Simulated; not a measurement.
# CeSb, r2SCAN: a self-consistent calculation at fixed positions

Program: an electronic-structure code (development build), plane waves with its own PAW datasets. The cell is a known structure type with other elements put in, at an estimated volume. It was generated, and needn't be a real material.

## Input

Lengths are in Å, energies in eV and positions fractional. Keys for the starting density, mixing and convergence are left out.

```yaml
crystal:
  lattice:
    - [0.0, 3.150295, 3.150295]
    - [3.150295, 0.0, 3.150295]
    - [3.150295, 3.150295, 0.0]
  atoms:
    - { symbol: Ce, position: [0.0, 0.0, 0.0] }
    - { symbol: Sb, position: [0.5, 0.5, 0.5] }
kpoints:
  mp_grid: { grid: [5, 5, 5], shift: [0.0, 0.0, 0.0] }
magnetization:
  spin_polarized: false
scf:
  occupations: { method: fermi_dirac }
  lower_state_search: standard
hamiltonian:
  pseudopotentials: { kind: paw }
  xc: r2scan
basis:
  ecutwfc: 500
```

## Result

- Free energy: -13091.3220 eV per cell, -6545.6610 eV per atom (its zero depends on the PAW datasets)
- Energy extrapolated to zero smearing: -13091.2082 eV per cell
- Valence electrons: 27
- k-points at the start of the run: 10
- Spin: not polarised

Electrons near each atom are the smooth valence density's integral over a sphere (radii in Å: Ce 1.40, Sb 1.40). The spheres may overlap, only waves up to 11 Å⁻¹ are summed, and the values aren't ionic charges.

| Atom | Electrons |
|---|---|
| Ce 1 | 9.28 |
| Sb 2 | 13.34 |

Long-wave Fourier components of the smooth valence density, as its integral over the cell times exp(-iG·r), in electrons:

| h k l | d, Å | Re | Im |
|---|---|---|---|
| 0 0 1 | 3.638 | -4.37 | 0.00 |
| 0 1 0 | 3.638 | -4.37 | 0.00 |
| 1 0 0 | 3.638 | -4.37 | 0.00 |
| 1 1 1 | 3.638 | -4.37 | 0.00 |
| 0 1 1 | 3.150 | 14.2 | 0.00 |
| 1 0 1 | 3.150 | 14.2 | 0.00 |
| 1 1 0 | 3.150 | 14.2 | 0.00 |
| 0 1 -1 | 2.228 | 8.88 | 0.00 |
| 1 0 -1 | 2.228 | 8.88 | 0.00 |
| 1 1 2 | 2.228 | 8.88 | 0.00 |
| 1 2 1 | 2.228 | 8.88 | 0.00 |
| 1 -1 0 | 2.228 | 8.88 | 0.00 |
| 2 1 1 | 2.228 | 8.88 | 0.00 |
| 1 1 -1 | 1.900 | -4.21 | 0.00 |

This state isn't known to be the ground state.
